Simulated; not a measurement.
# Al2Li3ZrRh2, LDA: a self-consistent calculation at fixed positions

Program: an electronic-structure code (development build), plane waves with its own PAW datasets. The cell is a crystal's, with a point defect. It was generated, and needn't be a real material.

## Input

Lengths are in Å, energies in eV and positions fractional. Keys for the starting density, mixing and convergence are left out.

```yaml
crystal:
  lattice:
    - [-2.999349, 6.009529, 2.946146]
    - [2.97794, -0.035725, 2.996188]
    - [3.01377, 3.047752, -0.071556]
  atoms:
    - { symbol: Al, position: [0.980198, 0.968121, 0.052766] }
    - { symbol: Al, position: [0.481948, 0.503668, 0.065465] }
    - { symbol: Li, position: [0.267625, 0.793562, 0.478475] }
    - { symbol: Li, position: [0.755756, 0.269945, 0.497847] }
    - { symbol: Li, position: [0.115561, 0.388865, 0.213829] }
    - { symbol: Zr, position: [0.617239, 0.89153, 0.326124] }
    - { symbol: Rh, position: [0.395398, 0.098167, 0.78877] }
    - { symbol: Rh, position: [0.899961, 0.553214, 0.736286] }
kpoints:
  mp_grid: { grid: [3, 5, 5], shift: [0.0, 0.5, 0.5] }
magnetization:
  spin_polarized: false
scf:
  occupations: { method: fermi_dirac, width: 0.0231 }
  lower_state_search: "off"
hamiltonian:
  pseudopotentials: { kind: paw }
  xc: lda
basis:
  ecutwfc: 420
```

## Result

- Free energy: -18267.3052 eV per cell, -2283.4132 eV per atom (its zero depends on the PAW datasets)
- Energy extrapolated to zero smearing: -18267.3027 eV per cell
- Valence electrons: 61
- k-points at the start of the run: 38
- Spin: not polarised

Electrons near each atom are the smooth valence density's integral over a sphere (radii in Å: Al 1.40, Li 1.40, Zr 1.40, Rh 1.40). The spheres may overlap, only waves up to 11 Å⁻¹ are summed, and the values aren't ionic charges.

| Atom | Electrons |
|---|---|
| Al 1 | 2.49 |
| Al 2 | 2.61 |
| Li 3 | 3.32 |
| Li 4 | 3.55 |
| Li 5 | 3.04 |
| Zr 6 | 10.38 |
| Rh 7 | 16.45 |
| Rh 8 | 16.41 |

Long-wave Fourier components of the smooth valence density, as its integral over the cell times exp(-iG·r), in electrons:

| h k l | d, Å | Re | Im |
|---|---|---|---|
| 1 0 0 | 6.913 | -5.58 | 4.85 |
| 1 0 1 | 3.699 | 2.60 | -1.22 |
| 0 1 0 | 3.653 | 2.68 | 0.27 |
| 0 1 1 | 3.607 | 6.12 | -9.38 |
| 0 0 1 | 3.550 | -3.35 | 14.6 |
| 1 -1 0 | 3.494 | -14.2 | -12.9 |
| 2 0 0 | 3.457 | 5.32 | 15.1 |
| 1 1 1 | 3.440 | 2.83 | -14.3 |
| 2 0 1 | 3.034 | -22.5 | 8.82 |
| 1 1 0 | 3.018 | -24.2 | -4.01 |
| 1 -1 -1 | 3.001 | -20.8 | 4.80 |
| 1 0 -1 | 2.801 | -2.24 | -6.61 |
| 2 -1 0 | 2.766 | -5.20 | -3.56 |
| 2 1 1 | 2.732 | 0.26 | 3.66 |

This state isn't known to be the ground state.
